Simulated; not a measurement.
# Cd4Sb3K, a composed functional: a self-consistent calculation at fixed positions

Program: an electronic-structure code (development build), plane waves with its own PAW datasets. The cell is a known structure type with other elements put in, then strained and with its atoms displaced. It was generated, and needn't be a real material.

## Input

Lengths are in Å, energies in eV and positions fractional. Keys for the starting density, mixing and convergence are left out.

```yaml
crystal:
  lattice:
    - [2.372887, 4.00374, 0.07542]
    - [-2.241006, 3.927598, 0.159851]
    - [-0.269986, -2.28015, 11.768139]
  atoms:
    - { symbol: Cd, position: [0.068732, 0.118721, 0.253908] }
    - { symbol: Cd, position: [0.908229, 0.911279, 0.739556] }
    - { symbol: Cd, position: [0.31525, 0.291815, 0.896894] }
    - { symbol: Cd, position: [0.71732, 0.68329, 0.087129] }
    - { symbol: Sb, position: [0.216266, 0.26718, 0.688498] }
    - { symbol: Sb, position: [0.78257, 0.757166, 0.31845] }
    - { symbol: Sb, position: [0.014027, 0.996876, 0.990881] }
    - { symbol: K, position: [0.502356, 0.497283, 0.508071] }
kpoints:
  mp_grid: { grid: [5, 5, 2], shift: [0.0, 0.5, 0.5] }
magnetization:
  spin_polarized: false
scf:
  occupations: { method: cold, width: 0.0841 }
  lower_state_search: "off"
hamiltonian:
  pseudopotentials: { kind: paw }
  xc: { exchange: pbe, correlation: vwn5 }
basis:
  ecutwfc: 420
```

## Result

- Free energy: -54425.6885 eV per cell, -6803.2111 eV per atom (its zero depends on the PAW datasets)
- Energy extrapolated to zero smearing: -54425.6877 eV per cell
- Valence electrons: 134
- k-points at the start of the run: 25
- Spin: not polarised

Electrons near each atom are the smooth valence density's integral over a sphere (radii in Å: Cd 1.40, Sb 1.40, K 1.40). The spheres may overlap, only waves up to 11 Å⁻¹ are summed, and the values aren't ionic charges.

| Atom | Electrons |
|---|---|
| Cd 1 | 18.86 |
| Cd 2 | 18.92 |
| Cd 3 | 18.95 |
| Cd 4 | 18.82 |
| Sb 5 | 13.47 |
| Sb 6 | 13.33 |
| Sb 7 | 13.33 |
| K 8 | 7.88 |

Long-wave Fourier components of the smooth valence density, as its integral over the cell times exp(-iG·r), in electrons:

| h k l | d, Å | Re | Im |
|---|---|---|---|
| 0 0 1 | 11.824 | 24.7 | 3.06 |
| 0 0 2 | 5.912 | -20.0 | 1.34 |
| 1 0 0 | 4.018 | 27.3 | 2.10 |
| 1 0 -1 | 3.946 | -14.9 | 2.56 |
| 0 0 3 | 3.941 | 22.5 | 0.69 |
| 0 1 0 | 3.928 | 18.3 | -3.01 |
| 1 1 0 | 3.915 | -16.6 | 1.15 |
| 1 1 -1 | 3.908 | 27.6 | -2.38 |
| 0 1 -1 | 3.781 | -9.95 | -1.63 |
| 1 0 1 | 3.676 | 26.2 | -2.90 |
| 0 1 1 | 3.676 | 23.8 | 1.13 |
| 1 1 1 | 3.550 | -41.8 | -1.65 |
| 1 1 -2 | 3.535 | 25.5 | -1.84 |
| 1 0 -2 | 3.518 | -40.3 | 3.13 |

This state isn't known to be the ground state.
